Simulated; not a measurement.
# Sr2Pd2Y2H6, a composed functional: a self-consistent calculation at fixed positions

Program: an electronic-structure code (development build), plane waves with its own PAW datasets. The cell is a known structure type with other elements put in, then strained and with its atoms displaced. It was generated, and needn't be a real material.

## Input

Lengths are in Å, energies in eV and positions fractional. Keys for the starting density, mixing and convergence are left out.

```yaml
crystal:
  lattice:
    - [3.050033, 5.166753, -0.022833]
    - [-3.070368, 5.178494, -0.000512]
    - [-0.022369, -0.013507, 6.331099]
  atoms:
    - { symbol: Sr, position: [0.657174, 0.671812, 0.240356] }
    - { symbol: Sr, position: [0.34162, 0.332885, 0.754722] }
    - { symbol: Pd, position: [0.339562, 0.33052, 0.242528] }
    - { symbol: Pd, position: [0.66539, 0.670983, 0.746529] }
    - { symbol: "Y", position: [0.003332, 0.994876, 0.996987] }
    - { symbol: "Y", position: [0.005765, 0.991277, 0.49253] }
    - { symbol: H, position: [0.160761, 0.146755, 0.248202] }
    - { symbol: H, position: [0.840872, 0.3132, 0.75795] }
    - { symbol: H, position: [0.687363, 0.156058, 0.258874] }
    - { symbol: H, position: [0.84395, 0.845487, 0.752887] }
    - { symbol: H, position: [0.144163, 0.68939, 0.248306] }
    - { symbol: H, position: [0.313376, 0.846656, 0.74815] }
kpoints:
  mp_grid: { grid: [4, 4, 3], shift: [0.5, 0.0, 0.0] }
magnetization:
  spin_polarized: false
scf:
  occupations: { method: cold, width: 0.0644 }
  lower_state_search: "off"
hamiltonian:
  pseudopotentials: { kind: paw }
  xc: { exchange: r2scan, correlation: pbesol }
basis:
  ecutwfc: 500
```

## Result

- Free energy: -28946.5412 eV per cell, -2412.2118 eV per atom (its zero depends on the PAW datasets)
- Energy extrapolated to zero smearing: -28946.5429 eV per cell
- Valence electrons: 84
- k-points at the start of the run: 24
- Spin: not polarised

Electrons near each atom are the smooth valence density's integral over a sphere (radii in Å: Sr 1.40, Pd 1.40, Y 1.40, H 0.66). The spheres may overlap, only waves up to 11 Å⁻¹ are summed, and the values aren't ionic charges.

| Atom | Electrons |
|---|---|
| Sr 1 | 7.99 |
| Sr 2 | 7.99 |
| Pd 3 | 17.28 |
| Pd 4 | 17.29 |
| Y 5 | 8.92 |
| Y 6 | 8.91 |
| H 7 | 0.67 |
| H 8 | 0.66 |
| H 9 | 0.67 |
| H 10 | 0.68 |
| H 11 | 0.67 |
| H 12 | 0.67 |

Long-wave Fourier components of the smooth valence density, as its integral over the cell times exp(-iG·r), in electrons:

| h k l | d, Å | Re | Im |
|---|---|---|---|
| 0 0 1 | 6.331 | 1.17 | -0.23 |
| 0 1 0 | 5.277 | -4.20 | 0.93 |
| 1 0 0 | 5.258 | -6.42 | -0.21 |
| 1 1 0 | 5.173 | -4.60 | 0.66 |
| 1 0 -1 | 4.062 | 14.7 | -0.73 |
| 0 1 1 | 4.061 | -15.7 | -1.13 |
| 0 1 -1 | 4.045 | 14.8 | -0.56 |
| 1 0 1 | 4.029 | -15.5 | -0.41 |
| 1 1 -1 | 4.014 | -15.3 | 1.14 |
| 1 1 1 | 3.997 | 14.4 | 0.02 |
| 0 0 2 | 3.166 | -27.5 | -1.12 |
| 1 -1 0 | 3.060 | 42.7 | -1.03 |
| 1 2 0 | 3.009 | 42.0 | -0.33 |
| 2 1 0 | 2.999 | 41.8 | -0.91 |

This state isn't known to be the ground state.
